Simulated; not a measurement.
# Ba2Bi2O6, PBE: a self-consistent calculation at fixed positions

Program: an electronic-structure code (development build), plane waves with its own PAW datasets. The cell is disordered. It was generated, and needn't be a real material.

## Input

Lengths are in Å, energies in eV and positions fractional. Keys for the starting density, mixing and convergence are left out.

```yaml
crystal:
  lattice:
    - [5.636025, -0.064189, 0.187701]
    - [-1.108287, 4.64143, -0.789461]
    - [-0.27723, 0.154351, 6.901441]
  atoms:
    - { symbol: Ba, position: [0.57004, 0.246202, 0.814037] }
    - { symbol: Ba, position: [0.163441, 0.578667, 0.553948] }
    - { symbol: Bi, position: [0.934189, 0.947338, 0.256454] }
    - { symbol: Bi, position: [0.154298, 0.494922, 0.080454] }
    - { symbol: O, position: [0.598525, 0.144198, 0.332013] }
    - { symbol: O, position: [0.303184, 0.98845, 0.101102] }
    - { symbol: O, position: [0.673464, 0.750679, 0.579274] }
    - { symbol: O, position: [0.015148, 0.114399, 0.843778] }
    - { symbol: O, position: [0.760053, 0.822102, 0.94238] }
    - { symbol: O, position: [0.951902, 0.025875, 0.5918] }
kpoints:
  mp_grid: { grid: [4, 4, 3], shift: [0.5, 0.5, 0.0] }
magnetization:
  spin_polarized: false
scf:
  occupations: { method: fermi_dirac }
  lower_state_search: "off"
hamiltonian:
  pseudopotentials: { kind: paw }
  xc: pbe
basis:
  ecutwfc: 420
```

## Result

- Free energy: -40086.0172 eV per cell, -4008.6017 eV per atom (its zero depends on the PAW datasets)
- Energy extrapolated to zero smearing: -40085.9006 eV per cell
- Valence electrons: 86
- k-points at the start of the run: 24
- Spin: not polarised

Electrons near each atom are the smooth valence density's integral over a sphere (radii in Å: Ba 1.40, Bi 1.40, O 0.95). The spheres may overlap, only waves up to 11 Å⁻¹ are summed, and the values aren't ionic charges.

| Atom | Electrons |
|---|---|
| Ba 1 | 7.38 |
| Ba 2 | 7.41 |
| Bi 3 | 12.84 |
| Bi 4 | 12.89 |
| O 5 | 5.36 |
| O 6 | 5.48 |
| O 7 | 5.41 |
| O 8 | 5.45 |
| O 9 | 5.45 |
| O 10 | 5.48 |

Long-wave Fourier components of the smooth valence density, as its integral over the cell times exp(-iG·r), in electrons:

| h k l | d, Å | Re | Im |
|---|---|---|---|
| 0 0 1 | 6.842 | 7.04 | -5.30 |
| 1 0 0 | 5.463 | 17.0 | 1.72 |
| 0 1 0 | 4.644 | 14.4 | 2.05 |
| 1 0 -1 | 4.357 | 7.43 | -3.00 |
| 1 0 1 | 4.186 | -3.31 | -14.0 |
| 0 1 -1 | 4.116 | -5.23 | 1.32 |
| 1 -1 0 | 4.072 | 8.62 | 10.7 |
| 1 -1 1 | 3.648 | -3.64 | 4.22 |
| 0 1 1 | 3.617 | 0.17 | -7.92 |
| 0 0 2 | 3.421 | 1.45 | -7.44 |
| 1 -1 -1 | 3.368 | -0.11 | -5.13 |
| 1 1 0 | 3.171 | 0.44 | 17.0 |
| 1 1 -1 | 3.016 | -14.9 | -0.76 |
| 0 1 -2 | 2.957 | -21.1 | 1.46 |

This state isn't known to be the ground state.
